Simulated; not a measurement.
# Cu4PrCe3Mg2, PBE: a self-consistent calculation at fixed positions

Program: an electronic-structure code (development build), plane waves with its own PAW datasets. The cell is a crystal's, with a point defect. It was generated, and needn't be a real material.

## Input

Lengths are in Å, energies in eV and positions fractional. Keys for the starting density, mixing and convergence are left out.

```yaml
crystal:
  lattice:
    - [7.914843, 0.108723, -0.010032]
    - [0.108723, 7.858722, 0.196757]
    - [-0.00495, 0.097087, 3.86372]
  atoms:
    - { symbol: Cu, position: [0.354876, 0.876246, 0.014586] }
    - { symbol: Cu, position: [0.126581, 0.393399, 0.021939] }
    - { symbol: Cu, position: [0.603751, 0.11779, 0.982561] }
    - { symbol: Cu, position: [0.881419, 0.633991, 0.998644] }
    - { symbol: Pr, position: [0.175824, 0.67467, 0.543466] }
    - { symbol: Ce, position: [0.319312, 0.160911, 0.535959] }
    - { symbol: Ce, position: [0.836304, 0.312312, 0.475482] }
    - { symbol: Ce, position: [0.677987, 0.825735, 0.527238] }
    - { symbol: Mg, position: [0.995174, 0.989722, 0.00937] }
    - { symbol: Mg, position: [0.485995, 0.513011, 0.04993] }
kpoints:
  mp_grid: { grid: [3, 3, 5], shift: [0.5, 0.0, 0.0] }
magnetization:
  spin_polarized: false
scf:
  occupations: { method: fermi_dirac }
  lower_state_search: "off"
hamiltonian:
  pseudopotentials: { kind: paw }
  xc: pbe
basis:
  ecutwfc: 420
```

## Result

- Free energy: -57010.1059 eV per cell, -5701.0106 eV per atom (its zero depends on the PAW datasets)
- Energy extrapolated to zero smearing: -57009.5176 eV per cell
- Valence electrons: 145
- k-points at the start of the run: 23
- Spin: not polarised

Electrons near each atom are the smooth valence density's integral over a sphere (radii in Å: Cu 1.40, Pr 1.40, Ce 1.40, Mg 1.40). The spheres may overlap, only waves up to 11 Å⁻¹ are summed, and the values aren't ionic charges.

| Atom | Electrons |
|---|---|
| Cu 1 | 18.52 |
| Cu 2 | 18.49 |
| Cu 3 | 18.45 |
| Cu 4 | 18.49 |
| Pr 5 | 10.44 |
| Ce 6 | 9.34 |
| Ce 7 | 9.29 |
| Ce 8 | 9.31 |
| Mg 9 | 8.92 |
| Mg 10 | 8.87 |

Long-wave Fourier components of the smooth valence density, as its integral over the cell times exp(-iG·r), in electrons:

| h k l | d, Å | Re | Im |
|---|---|---|---|
| 1 0 0 | 7.912 | 2.10 | -5.93 |
| 0 1 0 | 7.849 | 1.13 | 5.14 |
| 1 1 0 | 5.651 | -24.7 | 4.62 |
| 1 -1 0 | 5.497 | -27.2 | -1.74 |
| 2 0 0 | 3.956 | 0.91 | 1.43 |
| 0 2 0 | 3.925 | 3.48 | -2.68 |
| 0 0 1 | 3.860 | 53.0 | -1.04 |
| 2 1 0 | 3.573 | -25.6 | -3.00 |
| 1 2 0 | 3.555 | 24.1 | -0.18 |
| 0 1 1 | 3.535 | -1.36 | 7.09 |
| 2 -1 0 | 3.494 | 23.8 | 5.92 |
| 1 -2 0 | 3.478 | -26.9 | -8.14 |
| 1 0 -1 | 3.474 | 1.11 | -2.15 |
| 1 0 1 | 3.464 | -1.49 | -3.35 |

This state isn't known to be the ground state.
